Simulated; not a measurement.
# VF3Be, a composed functional: a self-consistent calculation at fixed positions

Program: an electronic-structure code (development build), plane waves with its own PAW datasets. The cell is a known structure type with other elements put in, then strained and with its atoms displaced. It was generated, and needn't be a real material.

## Input

Lengths are in Å, energies in eV and positions fractional. Keys for the starting density, mixing and convergence are left out.

```yaml
crystal:
  lattice:
    - [3.585734, -0.037655, -0.02407]
    - [-0.037655, 3.674751, -0.017271]
    - [-0.02407, -0.017271, 3.730577]
  atoms:
    - { symbol: V, position: [0.489754, 0.521037, 0.58396], spin: 2.0 }
    - { symbol: F, position: [0.479202, 0.452124, 0.027318], spin: 0.0 }
    - { symbol: F, position: [0.982583, 0.454435, 0.498867], spin: 0.0 }
    - { symbol: F, position: [0.495, 0.040639, 0.517896], spin: 0.0 }
    - { symbol: Be, position: [0.017437, 0.035384, 0.046977], spin: 0.0 }
kpoints:
  mp_grid: { grid: [3, 3, 3], shift: [0, 0, 0] }
magnetization:
  spin_polarized: true
scf:
  occupations: { method: fermi_dirac }
hamiltonian:
  pseudopotentials: { kind: paw }
  xc: { preset: r2scan0, exx: 0.132 }
basis:
  ecutwfc: 500
```

## Result

The hybrid ran on the mesh above. Its free energy and density were then corrected to a 5×5×5 mesh, by adding the change that an r2SCAN run showed between the two meshes.

- Free energy: -5436.4492 eV per cell, -1087.2898 eV per atom (its zero depends on the PAW datasets)
- Valence electrons: 36
- k-points at the start of the run: 14
- Spin: collinear
- Total spin moment of the cell: about 2.0 μB

Electrons near each atom are the smooth valence density's integral over a sphere (radii in Å: V 1.40, F 0.96, Be 1.31). The spheres may overlap, only waves up to 11 Å⁻¹ are summed, and the values aren't ionic charges. The spin moments are the program's own, from other spheres that don't overlap.

| Atom | Electrons | Spin moment, μB |
|---|---|---|
| V 1 | 14.51 | 1.65 |
| F 2 | 6.93 | 0.01 |
| F 3 | 6.90 | 0.01 |
| F 4 | 6.90 | 0.00 |
| Be 5 | 1.16 | -0.25 |

Long-wave Fourier components of the smooth valence density, as its integral over the cell times exp(-iG·r), in electrons:

| h k l | d, Å | Re | Im |
|---|---|---|---|
| 0 0 1 | 3.730 | -13.6 | 4.30 |
| 0 1 0 | 3.674 | -14.3 | -3.68 |
| 1 0 0 | 3.585 | -14.5 | -0.93 |
| 0 1 -1 | 2.630 | 2.63 | 2.84 |
| 0 1 1 | 2.605 | 1.29 | -1.93 |
| 1 0 -1 | 2.602 | 1.67 | 2.95 |
| 1 -1 0 | 2.593 | 2.79 | 0.01 |
| 1 0 1 | 2.568 | 1.93 | -4.13 |
| 1 1 0 | 2.539 | 2.67 | 0.87 |
| 1 -1 -1 | 2.132 | 7.85 | -3.40 |
| 1 -1 1 | 2.126 | 6.64 | 0.62 |
| 1 1 -1 | 2.115 | 6.17 | 0.84 |
| 1 1 1 | 2.084 | 6.86 | 4.94 |
| 0 0 2 | 1.865 | 13.5 | -6.61 |

This state isn't known to be the ground state. A hybrid can settle in a wrong state on a partly filled d or f shell, so these values are doubtful.
